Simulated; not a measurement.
# Ir4Br12Cl, PBE: a self-consistent calculation at fixed positions

Program: an electronic-structure code (development build), plane waves with its own PAW datasets. The cell is a crystal's, with a point defect. It was generated, and needn't be a real material.

## Input

Lengths are in Å, energies in eV and positions fractional. Keys for the starting density, mixing and convergence are left out.

```yaml
crystal:
  lattice:
    - [6.646361, -0.069636, 0.001945]
    - [-3.38173, 5.717356, 5.808365]
    - [3.385244, -5.789613, 5.879578]
  atoms:
    - { symbol: Ir, position: [0.016859, 0.002608, 0.994065] }
    - { symbol: Ir, position: [0.955106, 0.501304, 0.527776] }
    - { symbol: Ir, position: [0.994644, 0.234346, 0.250859] }
    - { symbol: Ir, position: [0.01276, 0.741482, 0.74794] }
    - { symbol: Br, position: [0.351198, 0.815777, 0.4899] }
    - { symbol: Br, position: [0.3167, 0.286241, 0.967463] }
    - { symbol: Br, position: [0.977621, 0.550022, 0.24586] }
    - { symbol: Br, position: [0.023747, 0.037928, 0.725795] }
    - { symbol: Br, position: [0.714678, 0.140321, 0.108713] }
    - { symbol: Br, position: [0.701793, 0.640913, 0.635119] }
    - { symbol: Br, position: [0.679672, 0.730163, 0.040077] }
    - { symbol: Br, position: [0.681769, 0.236889, 0.521015] }
    - { symbol: Br, position: [0.993705, 0.967949, 0.286192] }
    - { symbol: Br, position: [0.989199, 0.480053, 0.784609] }
    - { symbol: Br, position: [0.348718, 0.376777, 0.341108] }
    - { symbol: Br, position: [0.35717, 0.860753, 0.877291] }
    - { symbol: Cl, position: [0.620529, 0.15947, 0.817535] }
kpoints:
  mp_grid: { grid: [3, 3, 3], shift: [0.0, 0.5, 0.0] }
magnetization:
  spin_polarized: false
scf:
  occupations: { method: fermi_dirac }
  lower_state_search: "off"
hamiltonian:
  pseudopotentials: { kind: paw }
  xc: pbe
total_charge: 1
basis:
  ecutwfc: 420
```

## Result

- Free energy: -82223.3145 eV per cell, -4836.6656 eV per atom (its zero depends on the PAW datasets)
- Energy extrapolated to zero smearing: -82223.1705 eV per cell
- Valence electrons: 158
- k-points at the start of the run: 14
- Spin: not polarised

Electrons near each atom are the smooth valence density's integral over a sphere (radii in Å: Ir 1.40, Br 1.40, Cl 1.28). The spheres may overlap, only waves up to 11 Å⁻¹ are summed, and the values aren't ionic charges.

| Atom | Electrons |
|---|---|
| Ir 1 | 15.87 |
| Ir 2 | 16.05 |
| Ir 3 | 15.89 |
| Ir 4 | 16.02 |
| Br 5 | 6.03 |
| Br 6 | 6.11 |
| Br 7 | 5.99 |
| Br 8 | 6.10 |
| Br 9 | 6.07 |
| Br 10 | 6.24 |
| Br 11 | 6.03 |
| Br 12 | 6.19 |
| Br 13 | 6.09 |
| Br 14 | 6.27 |
| Br 15 | 5.97 |
| Br 16 | 5.95 |
| Cl 17 | 6.20 |

Long-wave Fourier components of the smooth valence density, as its integral over the cell times exp(-iG·r), in electrons:

| h k l | d, Å | Re | Im |
|---|---|---|---|
| 0 0 1 | 8.224 | 3.22 | 8.88 |
| 0 1 0 | 8.124 | 4.54 | -4.42 |
| 0 1 1 | 5.844 | 3.58 | -3.68 |
| 1 -1 1 | 5.799 | 60.7 | -5.83 |
| 1 0 1 | 5.778 | -2.77 | -5.18 |
| 1 -1 0 | 5.776 | -5.37 | -7.89 |
| 0 1 -1 | 5.717 | 59.6 | -2.63 |
| 1 0 0 | 5.694 | 54.7 | 8.47 |
| 1 0 2 | 4.130 | -3.52 | -4.54 |
| 1 -1 2 | 4.114 | 0.88 | -1.36 |
| 0 0 2 | 4.112 | -5.39 | 1.06 |
| 1 -2 0 | 4.103 | 0.49 | 6.78 |
| 1 -1 -1 | 4.090 | -2.28 | 15.3 |
| 1 -2 1 | 4.088 | 2.77 | -2.50 |

This state isn't known to be the ground state.
